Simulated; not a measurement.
# Ho2O2Br2, r2SCAN: a self-consistent calculation at fixed positions

Program: an electronic-structure code (development build), plane waves with its own PAW datasets. The cell is a known structure type with other elements put in, at an estimated volume. It was generated, and needn't be a real material.

## Input

Lengths are in Å, energies in eV and positions fractional. Keys for the starting density, mixing and convergence are left out.

```yaml
crystal:
  lattice:
    - [4.041553, 0.0, 0.0]
    - [0.0, 4.041553, 0.0]
    - [0.0, 0.0, 6.853925]
  atoms:
    - { symbol: Ho, position: [0.0, 0.5, 0.17] }
    - { symbol: Ho, position: [0.5, 0.0, 0.83] }
    - { symbol: O, position: [0.0, 0.0, 0.0] }
    - { symbol: O, position: [0.5, 0.5, 0.0] }
    - { symbol: Br, position: [0.0, 0.5, 0.63] }
    - { symbol: Br, position: [0.5, 0.0, 0.37] }
kpoints:
  mp_grid: { grid: [5, 5, 3], shift: [0.5, 0.5, 0.5] }
magnetization:
  spin_polarized: false
scf:
  occupations: { method: fermi_dirac }
  lower_state_search: "off"
hamiltonian:
  pseudopotentials: { kind: paw }
  xc: r2scan
basis:
  ecutwfc: 500
```

## Result

- Free energy: -29390.0903 eV per cell, -4898.3484 eV per atom (its zero depends on the PAW datasets)
- Energy extrapolated to zero smearing: -29389.7232 eV per cell
- Valence electrons: 68
- k-points at the start of the run: 12
- Spin: not polarised

Electrons near each atom are the smooth valence density's integral over a sphere (radii in Å: Ho 1.40, O 0.95, Br 1.40). The spheres may overlap, only waves up to 11 Å⁻¹ are summed, and the values aren't ionic charges.

| Atom | Electrons |
|---|---|
| Ho 1 | 18.80 |
| Ho 2 | 18.80 |
| O 3 | 5.69 |
| O 4 | 5.69 |
| Br 5 | 6.18 |
| Br 6 | 6.18 |

Long-wave Fourier components of the smooth valence density, as its integral over the cell times exp(-iG·r), in electrons:

| h k l | d, Å | Re | Im |
|---|---|---|---|
| 0 0 1 | 6.854 | 21.6 | 0.00 |
| 0 1 1 | 3.481 | 0.00 | 20.5 |
| 0 1 -1 | 3.481 | 0.00 | -20.5 |
| 1 0 1 | 3.481 | 0.00 | -20.5 |
| 1 0 -1 | 3.481 | 0.00 | 20.5 |
| 0 0 2 | 3.427 | -6.23 | 0.00 |
| 1 1 0 | 2.858 | -22.5 | 0.00 |
| 1 -1 0 | 2.858 | -22.5 | 0.00 |
| 1 1 1 | 2.638 | -0.49 | 0.00 |
| 1 1 -1 | 2.638 | -0.49 | 0.00 |
| 1 -1 1 | 2.638 | -0.49 | 0.00 |
| 1 -1 -1 | 2.638 | -0.49 | 0.00 |
| 0 1 2 | 2.614 | 0.00 | 24.9 |
| 0 1 -2 | 2.614 | 0.00 | -24.9 |

A later search on this cell and these settings reached a state 93 meV per atom lower, so the state above isn't the ground state.
